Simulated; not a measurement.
# K2Se4Nb2, a composed functional: a self-consistent calculation at fixed positions

Program: an electronic-structure code (development build), plane waves with its own PAW datasets. The cell is strained, with displaced atoms. It was generated, and needn't be a real material.

## Input

Lengths are in Å, energies in eV and positions fractional. Keys for the starting density, mixing and convergence are left out.

```yaml
crystal:
  lattice:
    - [3.49007, 0.033408, -0.012183]
    - [-1.716103, 2.978766, 0.009539]
    - [-0.059653, 0.019493, 17.017696]
  atoms:
    - { symbol: K, position: [0.990794, 0.998181, 0.008739] }
    - { symbol: K, position: [0.042132, 0.058482, 0.503984] }
    - { symbol: Se, position: [0.349179, 0.716833, 0.157594] }
    - { symbol: Se, position: [0.666079, 0.350436, 0.643329] }
    - { symbol: Se, position: [0.395703, 0.695558, 0.336779] }
    - { symbol: Se, position: [0.65824, 0.348896, 0.849386] }
    - { symbol: Nb, position: [0.03656, 0.996378, 0.252959] }
    - { symbol: Nb, position: [0.004227, 0.971914, 0.750113] }
kpoints:
  mp_grid: { grid: [6, 6, 1], shift: [0.0, 0.0, 0.5] }
magnetization:
  spin_polarized: false
scf:
  occupations: { method: fermi_dirac, width: 0.0151 }
  lower_state_search: "off"
hamiltonian:
  pseudopotentials: { kind: paw }
  xc: { exchange: pbe, correlation: lda }
basis:
  ecutwfc: 420
```

## Result

- Free energy: -34347.3219 eV per cell, -4293.4152 eV per atom (its zero depends on the PAW datasets)
- Energy extrapolated to zero smearing: -34347.3219 eV per cell
- Valence electrons: 108
- k-points at the start of the run: 20
- Spin: not polarised

Electrons near each atom are the smooth valence density's integral over a sphere (radii in Å: K 1.40, Se 1.40, Nb 1.40). The spheres may overlap, only waves up to 11 Å⁻¹ are summed, and the values aren't ionic charges.

| Atom | Electrons |
|---|---|
| K 1 | 7.90 |
| K 2 | 7.91 |
| Se 3 | 15.34 |
| Se 4 | 15.21 |
| Se 5 | 15.47 |
| Se 6 | 15.25 |
| Nb 7 | 11.71 |
| Nb 8 | 11.31 |

Long-wave Fourier components of the smooth valence density, as its integral over the cell times exp(-iG·r), in electrons:

| h k l | d, Å | Re | Im |
|---|---|---|---|
| 0 0 1 | 17.017 | -0.35 | -1.78 |
| 0 0 2 | 8.509 | -28.9 | -1.69 |
| 0 0 3 | 5.672 | -0.05 | 6.32 |
| 0 0 4 | 4.254 | -7.98 | -5.95 |
| 0 0 5 | 3.404 | -0.14 | -1.86 |
| 1 0 0 | 3.041 | -3.08 | 0.25 |
| 1 0 -1 | 2.996 | 30.3 | -3.85 |
| 0 1 0 | 2.995 | 4.52 | 2.90 |
| 1 0 1 | 2.991 | -28.3 | 3.29 |
| 1 -1 0 | 2.990 | 4.20 | -3.97 |
| 0 1 1 | 2.951 | 31.8 | -2.84 |
| 1 -1 -1 | 2.949 | -33.1 | -3.18 |
| 0 1 -1 | 2.949 | -29.5 | 8.14 |
| 1 -1 1 | 2.942 | 29.0 | 1.30 |

This state isn't known to be the ground state.
